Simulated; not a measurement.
# O8Cd2Na2H2, a composed functional: a self-consistent calculation at fixed positions

Program: an electronic-structure code (development build), plane waves with its own PAW datasets. The cell is a crystal's, with a point defect. It was generated, and needn't be a real material.

## Input

Lengths are in Å, energies in eV and positions fractional. Keys for the starting density, mixing and convergence are left out.

```yaml
crystal:
  lattice:
    - [2.92239, 4.565524, 0.062556]
    - [2.769585, -4.468599, -0.046953]
    - [-0.018844, -0.083887, -6.747907]
  atoms:
    - { symbol: O, position: [0.72311, 0.834759, 0.746971] }
    - { symbol: O, position: [0.270803, 0.164253, 0.24862] }
    - { symbol: O, position: [0.831389, 0.7265, 0.251339] }
    - { symbol: O, position: [0.16822, 0.2653, 0.753525] }
    - { symbol: Cd, position: [0.198833, 0.798211, 0.752341] }
    - { symbol: Cd, position: [0.79995, 0.201613, 0.248883] }
    - { symbol: Na, position: [0.507492, 0.497218, 0.993646] }
    - { symbol: Na, position: [0.500906, 0.508176, 0.498397] }
    - { symbol: O, position: [0.845414, 0.153357, 0.756649] }
    - { symbol: H, position: [0.150297, 0.844678, 0.253785] }
    - { symbol: O, position: [0.254571, 0.76033, 0.435146] }
    - { symbol: H, position: [0.753379, 0.251107, 0.927052] }
    - { symbol: O, position: [0.753372, 0.254609, 0.565074] }
    - { symbol: O, position: [0.24682, 0.758498, 0.071491] }
kpoints:
  mp_grid: { grid: [4, 4, 3], shift: [0.5, 0.0, 0.5] }
magnetization:
  spin_polarized: false
scf:
  occupations: { method: gaussian, width: 0.0389 }
  lower_state_search: "off"
hamiltonian:
  pseudopotentials: { kind: paw }
  xc: { exchange: r2scan, correlation: pbe }
basis:
  ecutwfc: 500
```

## Result

- Free energy: -24069.9603 eV per cell, -1719.2829 eV per atom (its zero depends on the PAW datasets)
- Energy extrapolated to zero smearing: -24069.9522 eV per cell
- Valence electrons: 108
- k-points at the start of the run: 24
- Spin: not polarised

Electrons near each atom are the smooth valence density's integral over a sphere (radii in Å: O 0.95, Cd 1.40, Na 1.40, H 0.66). The spheres may overlap, only waves up to 11 Å⁻¹ are summed, and the values aren't ionic charges.

| Atom | Electrons |
|---|---|
| O 1 | 5.56 |
| O 2 | 5.38 |
| O 3 | 5.41 |
| O 4 | 5.50 |
| Cd 5 | 18.56 |
| Cd 6 | 18.39 |
| Na 7 | 8.40 |
| Na 8 | 8.44 |
| O 9 | 5.56 |
| H 10 | 0.51 |
| O 11 | 5.45 |
| H 12 | 0.54 |
| O 13 | 5.55 |
| O 14 | 5.43 |

Long-wave Fourier components of the smooth valence density, as its integral over the cell times exp(-iG·r), in electrons:

| h k l | d, Å | Re | Im |
|---|---|---|---|
| 0 0 1 | 6.746 | -3.91 | 2.53 |
| 1 0 0 | 4.889 | 2.04 | -0.81 |
| 0 1 0 | 4.742 | 2.43 | 1.58 |
| 1 -1 0 | 4.514 | -13.3 | 2.98 |
| 1 0 -1 | 3.992 | -17.1 | -5.89 |
| 1 0 1 | 3.926 | 17.9 | -1.68 |
| 0 1 1 | 3.895 | -17.0 | 5.04 |
| 0 1 -1 | 3.863 | 17.5 | 0.95 |
| 1 -1 -1 | 3.795 | 3.22 | -1.37 |
| 1 -1 1 | 3.710 | 4.06 | -0.17 |
| 0 0 2 | 3.373 | -28.3 | -1.93 |
| 1 1 0 | 2.845 | 40.6 | -1.58 |
| 1 0 -2 | 2.799 | -29.0 | -4.37 |
| 0 1 2 | 2.760 | -28.2 | 4.84 |

This state isn't known to be the ground state.
